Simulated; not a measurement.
# O8Zr4, r2SCAN: a self-consistent calculation at fixed positions

Program: an electronic-structure code (development build), plane waves with its own PAW datasets. The cell is a known structure type with other elements put in, then strained and with its atoms displaced. It was generated, and needn't be a real material.

## Input

Lengths are in Å, energies in eV and positions fractional. Keys for the starting density, mixing and convergence are left out.

```yaml
crystal:
  lattice:
    - [4.96793, -0.037544, 0.04653]
    - [-0.038041, 5.019855, -0.153592]
    - [-0.786081, -0.148128, 4.947837]
  atoms:
    - { symbol: O, position: [0.451816, 0.762892, 0.482174] }
    - { symbol: O, position: [0.553349, 0.257919, 0.013295] }
    - { symbol: O, position: [0.55034, 0.239372, 0.518984] }
    - { symbol: O, position: [0.450086, 0.734497, 0.976081] }
    - { symbol: Zr, position: [0.26606, 0.038974, 0.211295] }
    - { symbol: Zr, position: [0.731493, 0.54547, 0.289326] }
    - { symbol: Zr, position: [0.727026, 0.959053, 0.789833] }
    - { symbol: Zr, position: [0.280714, 0.456058, 0.711466] }
    - { symbol: O, position: [0.070017, 0.328972, 0.34775] }
    - { symbol: O, position: [0.92996, 0.830912, 0.149839] }
    - { symbol: O, position: [0.923135, 0.670597, 0.649858] }
    - { symbol: O, position: [0.081204, 0.166986, 0.85366] }
kpoints:
  mp_grid: { grid: [4, 4, 4], shift: [0.5, 0.5, 0.5] }
magnetization:
  spin_polarized: false
scf:
  occupations: { method: gaussian, width: 0.131 }
  lower_state_search: "off"
hamiltonian:
  pseudopotentials: { kind: paw }
  xc: r2scan
basis:
  ecutwfc: 500
```

## Result

- Free energy: -21350.0684 eV per cell, -1779.1724 eV per atom (its zero depends on the PAW datasets)
- Energy extrapolated to zero smearing: -21350.0684 eV per cell
- Valence electrons: 96
- k-points at the start of the run: 32
- Spin: not polarised

Electrons near each atom are the smooth valence density's integral over a sphere (radii in Å: O 0.95, Zr 1.40). The spheres may overlap, only waves up to 11 Å⁻¹ are summed, and the values aren't ionic charges.

| Atom | Electrons |
|---|---|
| O 1 | 5.92 |
| O 2 | 5.94 |
| O 3 | 5.92 |
| O 4 | 5.95 |
| Zr 5 | 10.92 |
| Zr 6 | 10.87 |
| Zr 7 | 10.89 |
| Zr 8 | 10.86 |
| O 9 | 5.98 |
| O 10 | 5.98 |
| O 11 | 5.98 |
| O 12 | 5.95 |

Long-wave Fourier components of the smooth valence density, as its integral over the cell times exp(-iG·r), in electrons:

| h k l | d, Å | Re | Im |
|---|---|---|---|
| 0 1 0 | 5.012 | 0.31 | 0.17 |
| 0 0 1 | 4.948 | 0.18 | 0.29 |
| 1 0 0 | 4.913 | -6.06 | 0.11 |
| 1 0 -1 | 3.778 | 0.26 | 1.17 |
| 0 1 -1 | 3.635 | 10.8 | -0.08 |
| 1 -1 0 | 3.552 | 9.42 | -0.45 |
| 1 1 0 | 3.466 | -8.23 | -0.25 |
| 0 1 1 | 3.418 | 10.7 | -0.25 |
| 1 0 1 | 3.253 | 0.23 | -1.68 |
| 1 1 -1 | 3.059 | 24.7 | 0.04 |
| 1 -1 -1 | 2.977 | 23.2 | -0.33 |
| 1 -1 1 | 2.802 | -11.9 | 0.43 |
| 1 1 1 | 2.661 | -11.2 | 0.16 |
| 0 2 0 | 2.506 | -8.31 | -0.31 |

This state isn't known to be the ground state.
